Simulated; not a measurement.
# Br8Rb2, PBE: a self-consistent calculation at fixed positions

Program: an electronic-structure code (development build), plane waves with its own PAW datasets. The cell is a known structure type with other elements put in, then strained and with its atoms displaced. It was generated, and needn't be a real material.

## Input

Lengths are in Å, energies in eV and positions fractional. Keys for the starting density, mixing and convergence are left out.

```yaml
crystal:
  lattice:
    - [-4.68536, 4.818469, 4.086426]
    - [4.602275, -4.811107, 3.986124]
    - [4.341727, 4.467474, -4.078262]
  atoms:
    - { symbol: Br, position: [0.362954, 0.792745, 0.550655] }
    - { symbol: Br, position: [0.820113, 0.757066, 0.455649] }
    - { symbol: Br, position: [0.745032, 0.799434, 0.932121] }
    - { symbol: Br, position: [0.807797, 0.360894, 0.056339] }
    - { symbol: Br, position: [0.629074, 0.197562, 0.436891] }
    - { symbol: Br, position: [0.183236, 0.627465, 0.934034] }
    - { symbol: Br, position: [0.252501, 0.197653, 0.05715] }
    - { symbol: Br, position: [0.202214, 0.246241, 0.556456] }
    - { symbol: Rb, position: [0.121057, 0.86704, 0.249762] }
    - { symbol: Rb, position: [0.893111, 0.125267, 0.744653] }
kpoints:
  mp_grid: { grid: [3, 3, 3], shift: [0.5, 0.5, 0.5] }
magnetization:
  spin_polarized: false
scf:
  occupations: { method: fermi_dirac }
  lower_state_search: "off"
hamiltonian:
  pseudopotentials: { kind: paw }
  xc: pbe
basis:
  ecutwfc: 420
```

## Result

- Free energy: -28799.2514 eV per cell, -2879.9251 eV per atom (its zero depends on the PAW datasets)
- Energy extrapolated to zero smearing: -28798.9346 eV per cell
- Valence electrons: 74
- k-points at the start of the run: 14
- Spin: not polarised

Electrons near each atom are the smooth valence density's integral over a sphere (radii in Å: Br 1.40, Rb 1.40). The spheres may overlap, only waves up to 11 Å⁻¹ are summed, and the values aren't ionic charges.

| Atom | Electrons |
|---|---|
| Br 1 | 5.85 |
| Br 2 | 5.90 |
| Br 3 | 5.85 |
| Br 4 | 5.86 |
| Br 5 | 5.84 |
| Br 6 | 5.88 |
| Br 7 | 5.87 |
| Br 8 | 5.89 |
| Rb 9 | 7.64 |
| Rb 10 | 7.65 |

Long-wave Fourier components of the smooth valence density, as its integral over the cell times exp(-iG·r), in electrons:

| h k l | d, Å | Re | Im |
|---|---|---|---|
| 1 -1 0 | 6.684 | 1.05 | -0.57 |
| 0 0 1 | 6.199 | -0.62 | 0.66 |
| 1 0 0 | 6.088 | 11.3 | -0.85 |
| 0 1 -1 | 6.084 | -10.2 | -0.39 |
| 1 0 -1 | 6.048 | 10.3 | -0.51 |
| 0 1 0 | 5.926 | 9.47 | 0.10 |
| 1 -1 1 | 4.633 | -17.5 | 1.81 |
| 1 -1 -1 | 4.462 | 16.1 | -1.34 |
| 1 1 -1 | 4.036 | -1.80 | 0.00 |
| 2 -1 0 | 3.773 | 2.42 | 0.21 |
| 1 -2 1 | 3.741 | 0.39 | 0.66 |
| 2 -1 -1 | 3.716 | -1.12 | -0.41 |
| 1 -2 0 | 3.658 | 2.88 | 0.39 |
| 0 1 -2 | 3.590 | 1.61 | 0.13 |

This state isn't known to be the ground state.
